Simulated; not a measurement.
# Sb4Al2Cu2, r2SCAN: a self-consistent calculation at fixed positions

Program: an electronic-structure code (development build), plane waves with its own PAW datasets. The cell is a known structure type with other elements put in, at an estimated volume. It was generated, and needn't be a real material.

## Input

Lengths are in Å, energies in eV and positions fractional. Keys for the starting density, mixing and convergence are left out.

```yaml
crystal:
  lattice:
    - [0.0, 5.6213831, 0.0]
    - [5.6213831, 0.0, 0.0]
    - [2.81069105, 2.81069105, -5.51344193]
  atoms:
    - { symbol: Sb, position: [0.375, 0.395, 0.75] }
    - { symbol: Sb, position: [0.605, 0.125, 0.25] }
    - { symbol: Sb, position: [0.875, 0.855, 0.75] }
    - { symbol: Sb, position: [0.145, 0.625, 0.25] }
    - { symbol: Al, position: [0.5, 0.5, 0.0] }
    - { symbol: Al, position: [0.25, 0.75, 0.5] }
    - { symbol: Cu, position: [0.0, 0.0, 0.0] }
    - { symbol: Cu, position: [0.75, 0.25, 0.5] }
kpoints:
  mp_grid: { grid: [4, 4, 3], shift: [0.5, 0.5, 0.0] }
magnetization:
  spin_polarized: false
scf:
  occupations: { method: fermi_dirac }
  lower_state_search: "off"
hamiltonian:
  pseudopotentials: { kind: paw }
  xc: r2scan
basis:
  ecutwfc: 500
```

## Result

- Free energy: -40335.3452 eV per cell, -5041.9182 eV per atom (its zero depends on the PAW datasets)
- Energy extrapolated to zero smearing: -40335.2867 eV per cell
- Valence electrons: 104
- k-points at the start of the run: 16
- Spin: not polarised

Electrons near each atom are the smooth valence density's integral over a sphere (radii in Å: Sb 1.40, Al 1.40, Cu 1.40). The spheres may overlap, only waves up to 11 Å⁻¹ are summed, and the values aren't ionic charges.

| Atom | Electrons |
|---|---|
| Sb 1 | 13.50 |
| Sb 2 | 13.50 |
| Sb 3 | 13.50 |
| Sb 4 | 13.50 |
| Al 5 | 2.89 |
| Al 6 | 2.89 |
| Cu 7 | 18.74 |
| Cu 8 | 18.74 |

Long-wave Fourier components of the smooth valence density, as its integral over the cell times exp(-iG·r), in electrons:

| h k l | d, Å | Re | Im |
|---|---|---|---|
| 0 1 0 | 5.008 | 13.3 | -13.3 |
| 0 1 1 | 5.008 | 13.3 | 13.3 |
| 1 0 0 | 5.008 | 13.3 | 13.3 |
| 1 0 1 | 5.008 | 13.3 | -13.3 |
| 1 1 2 | 3.224 | 31.4 | -37.4 |
| 1 1 0 | 3.224 | 31.4 | 37.4 |
| 1 -1 1 | 3.224 | 31.4 | 37.4 |
| 1 -1 -1 | 3.224 | 31.4 | -37.4 |
| 0 1 2 | 3.076 | 15.7 | -15.7 |
| 0 1 -1 | 3.076 | 15.7 | 15.7 |
| 1 0 2 | 3.076 | 15.7 | 15.7 |
| 1 0 -1 | 3.076 | 15.7 | -15.7 |
| 0 2 1 | 2.811 | -4.10 | 0.00 |
| 2 0 1 | 2.811 | -4.10 | 0.00 |

This state isn't known to be the ground state.
